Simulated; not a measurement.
# NaScTe2, r2SCAN: a self-consistent calculation at fixed positions

Program: an electronic-structure code (development build), plane waves with its own PAW datasets. The cell is a known structure type with other elements put in, at an estimated volume, with no exact symmetry. It was generated, and needn't be a real material.

## Input

Lengths are in Å, energies in eV and positions fractional. Keys for the starting density, mixing and convergence are left out.

```yaml
crystal:
  lattice:
    - [4.14851315, 0.00941758, -0.00120769]
    - [-2.0661009, 3.57995181, 0.00892768]
    - [-2.07368736, 1.20727816, 7.46479886]
  atoms:
    - { symbol: Na, position: [0.049274, 0.885868, 0.973731] }
    - { symbol: Sc, position: [0.540501, 0.551637, 0.476586] }
    - { symbol: Te, position: [0.260141, 0.68513, 0.728362] }
    - { symbol: Te, position: [0.699335, 0.275128, 0.284974] }
kpoints:
  mp_grid: { grid: [5, 5, 3], shift: [0.0, 0.0, 0.5] }
magnetization:
  spin_polarized: false
scf:
  occupations: { method: cold, width: 0.1994 }
  lower_state_search: "off"
hamiltonian:
  pseudopotentials: { kind: paw }
  xc: r2scan
basis:
  ecutwfc: 500
```

## Result

- Free energy: -17623.4186 eV per cell, -4405.8547 eV per atom (its zero depends on the PAW datasets)
- Energy extrapolated to zero smearing: -17623.4186 eV per cell
- Valence electrons: 52
- k-points at the start of the run: 38
- Spin: not polarised

Electrons near each atom are the smooth valence density's integral over a sphere (radii in Å: Na 1.40, Sc 1.40, Te 1.40). The spheres may overlap, only waves up to 11 Å⁻¹ are summed, and the values aren't ionic charges.

| Atom | Electrons |
|---|---|
| Na 1 | 8.30 |
| Sc 2 | 9.56 |
| Te 3 | 14.27 |
| Te 4 | 14.39 |

Long-wave Fourier components of the smooth valence density, as its integral over the cell times exp(-iG·r), in electrons:

| h k l | d, Å | Re | Im |
|---|---|---|---|
| 0 0 1 | 7.461 | -6.54 | 0.23 |
| 0 0 2 | 3.731 | -7.12 | 6.22 |
| 1 0 0 | 3.553 | -4.25 | -0.86 |
| 1 -1 -1 | 3.540 | 8.63 | -5.43 |
| 0 1 0 | 3.537 | -7.39 | 6.15 |
| 1 0 -1 | 3.423 | -6.77 | -9.26 |
| 0 1 1 | 3.418 | -7.53 | 2.61 |
| 1 -1 0 | 3.410 | -8.21 | -5.56 |
| 1 0 1 | 3.029 | 31.9 | -0.02 |
| 1 -1 -2 | 3.022 | 20.2 | -6.77 |
| 0 1 -1 | 3.012 | 29.9 | 3.76 |
| 0 1 2 | 2.804 | 7.88 | 6.25 |
| 1 0 -2 | 2.802 | 9.15 | 1.18 |
| 1 -1 1 | 2.794 | -6.71 | -5.96 |

This state isn't known to be the ground state.
